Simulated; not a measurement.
# Sn2S6, r2SCAN: a self-consistent calculation at fixed positions

Program: an electronic-structure code (development build), plane waves with its own PAW datasets. The cell is a known structure type with other elements put in, then strained and with its atoms displaced. It was generated, and needn't be a real material.

## Input

Lengths are in Å, energies in eV and positions fractional. Keys for the starting density, mixing and convergence are left out.

```yaml
crystal:
  lattice:
    - [5.581972, -0.030306, -0.033766]
    - [-0.030306, 5.653988, -0.034313]
    - [-0.033766, -0.034313, 5.659771]
  atoms:
    - { symbol: Sn, position: [0.983367, 0.013347, 0.03003] }
    - { symbol: Sn, position: [0.499938, 0.49377, 0.482046] }
    - { symbol: S, position: [0.271098, 0.989034, 0.514468] }
    - { symbol: S, position: [0.509721, 0.798585, 0.038327] }
    - { symbol: S, position: [0.75716, 0.986631, 0.509973] }
    - { symbol: S, position: [0.453963, 0.261347, 0.99235] }
    - { symbol: S, position: [0.010045, 0.523789, 0.764918] }
    - { symbol: S, position: [0.009613, 0.463238, 0.248003] }
kpoints:
  mp_grid: { grid: [3, 3, 3], shift: [0.5, 0.5, 0.0] }
magnetization:
  spin_polarized: false
scf:
  occupations: { method: fermi_dirac }
  lower_state_search: "off"
hamiltonian:
  pseudopotentials: { kind: paw }
  xc: r2scan
basis:
  ecutwfc: 500
```

## Result

- Free energy: -17507.4052 eV per cell, -2188.4257 eV per atom (its zero depends on the PAW datasets)
- Energy extrapolated to zero smearing: -17507.2379 eV per cell
- Valence electrons: 64
- k-points at the start of the run: 14
- Spin: not polarised

Electrons near each atom are the smooth valence density's integral over a sphere (radii in Å: Sn 1.40, S 1.32). The spheres may overlap, only waves up to 11 Å⁻¹ are summed, and the values aren't ionic charges.

| Atom | Electrons |
|---|---|
| Sn 1 | 11.86 |
| Sn 2 | 11.84 |
| S 3 | 4.97 |
| S 4 | 4.97 |
| S 5 | 4.99 |
| S 6 | 4.99 |
| S 7 | 4.93 |
| S 8 | 5.00 |

Long-wave Fourier components of the smooth valence density, as its integral over the cell times exp(-iG·r), in electrons:

| h k l | d, Å | Re | Im |
|---|---|---|---|
| 0 0 1 | 5.659 | 0.23 | -3.63 |
| 0 1 0 | 5.653 | 1.24 | -1.28 |
| 1 0 0 | 5.581 | -0.28 | -0.39 |
| 0 1 -1 | 4.024 | 13.1 | -0.73 |
| 1 0 -1 | 3.998 | 12.6 | 0.19 |
| 1 -1 0 | 3.994 | 12.4 | 2.36 |
| 0 1 1 | 3.975 | 11.7 | -1.67 |
| 1 1 0 | 3.950 | 9.82 | 0.89 |
| 1 0 1 | 3.950 | 13.3 | 0.05 |
| 1 1 -1 | 3.266 | 0.00 | 2.39 |
| 1 -1 -1 | 3.263 | -2.26 | 4.30 |
| 1 -1 1 | 3.263 | 2.27 | -0.63 |
| 1 1 1 | 3.213 | -3.46 | -2.24 |
| 0 0 2 | 2.830 | 18.5 | -2.23 |

This state isn't known to be the ground state.
